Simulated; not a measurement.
# O3PrCr, PBE with spin-orbit coupling: a self-consistent calculation at fixed positions

Program: an electronic-structure code (development build), plane waves with its own PAW datasets. The cell is strained, with displaced atoms. It was generated, and needn't be a real material.

## Input

Lengths are in Å, energies in eV and positions fractional. Keys for the starting density, mixing and convergence are left out.

```yaml
crystal:
  lattice:
    - [4.054595, 0.006552, -0.008951]
    - [0.006552, 3.878579, -0.051281]
    - [-0.008951, -0.051281, 3.99412]
  atoms:
    - { symbol: O, position: [0.481194, 0.483407, 0.964558] }
    - { symbol: O, position: [0.029921, 0.532976, 0.53213] }
    - { symbol: O, position: [0.540385, 0.977011, 0.523791] }
    - { symbol: Pr, position: [0.994466, 0.002512, 0.992648], spin: 2, spin_axis: [-0.00224, -0.01284, 0.99992] }
    - { symbol: Cr, position: [0.564995, 0.493122, 0.570085], spin: 3, spin_axis: [-0.00224, -0.01284, 0.99992] }
kpoints:
  mp_grid: { grid: [5, 5, 5], shift: [0.5, 0.5, 0.5] }
magnetization:
  noncollinear: true
  spin_orbit: true
scf:
  occupations: { method: cold, width: 0.1107 }
hamiltonian:
  pseudopotentials: { kind: paw_fr }
  xc: pbe
basis:
  ecutwfc: 420
```

## Result

- Free energy: -12025.3494 eV per cell, -2405.0699 eV per atom (its zero depends on the PAW datasets)
- Energy extrapolated to zero smearing: -12025.3536 eV per cell
- Valence electrons: 45
- k-points at the start of the run: 125
- Spin: spinor wavefunctions
- Total spin moment of the cell: about (-0.8, 0.0, 4.8) μB

Electrons near each atom are the smooth valence density's integral over a sphere (radii in Å: O 0.95, Pr 1.40, Cr 1.40). The spheres may overlap, only waves up to 11 Å⁻¹ are summed, and the values aren't ionic charges. The spin moments are the program's own, under a smooth weight round each atom that overlaps its neighbours', so an atom can show some of a neighbour's spin and they needn't add up to the total.

| Atom | Electrons | Spin moment (x, y, z), μB |
|---|---|---|
| O 1 | 5.82 | -0.07, 0.01, 0.42 |
| O 2 | 5.67 | -0.04, 0.00, 0.22 |
| O 3 | 5.70 | -0.04, 0.00, 0.27 |
| Pr 4 | 10.32 | -0.29, 0.01, 1.94 |
| Cr 5 | 15.01 | -0.35, 0.03, 2.17 |

Long-wave Fourier components of the smooth valence density, as the integral over the cell of the density times exp(-iG·r), in electrons:

| h k l | d, Å | Re | Im |
|---|---|---|---|
| 1 0 0 | 4.054 | -7.19 | 4.34 |
| 0 0 1 | 3.993 | -7.21 | 7.95 |
| 0 1 0 | 3.878 | -8.09 | 0.69 |
| 1 0 -1 | 2.851 | 9.92 | 0.16 |
| 1 0 1 | 2.839 | 6.98 | -7.84 |
| 0 1 -1 | 2.819 | 8.95 | 3.08 |
| 1 1 0 | 2.807 | 9.38 | 0.00 |
| 1 -1 0 | 2.798 | 9.12 | -1.97 |
| 0 1 1 | 2.746 | 8.67 | -6.30 |
| 1 1 -1 | 2.320 | 6.83 | -1.24 |
| 1 -1 1 | 2.308 | 9.01 | 4.66 |
| 1 -1 -1 | 2.275 | 6.34 | -0.74 |
| 1 1 1 | 2.273 | 7.89 | 4.33 |
| 2 0 0 | 2.027 | 15.8 | -6.62 |

This state isn't known to be the ground state. An open f shell has many self-consistent states, and a run often ends in a higher one.
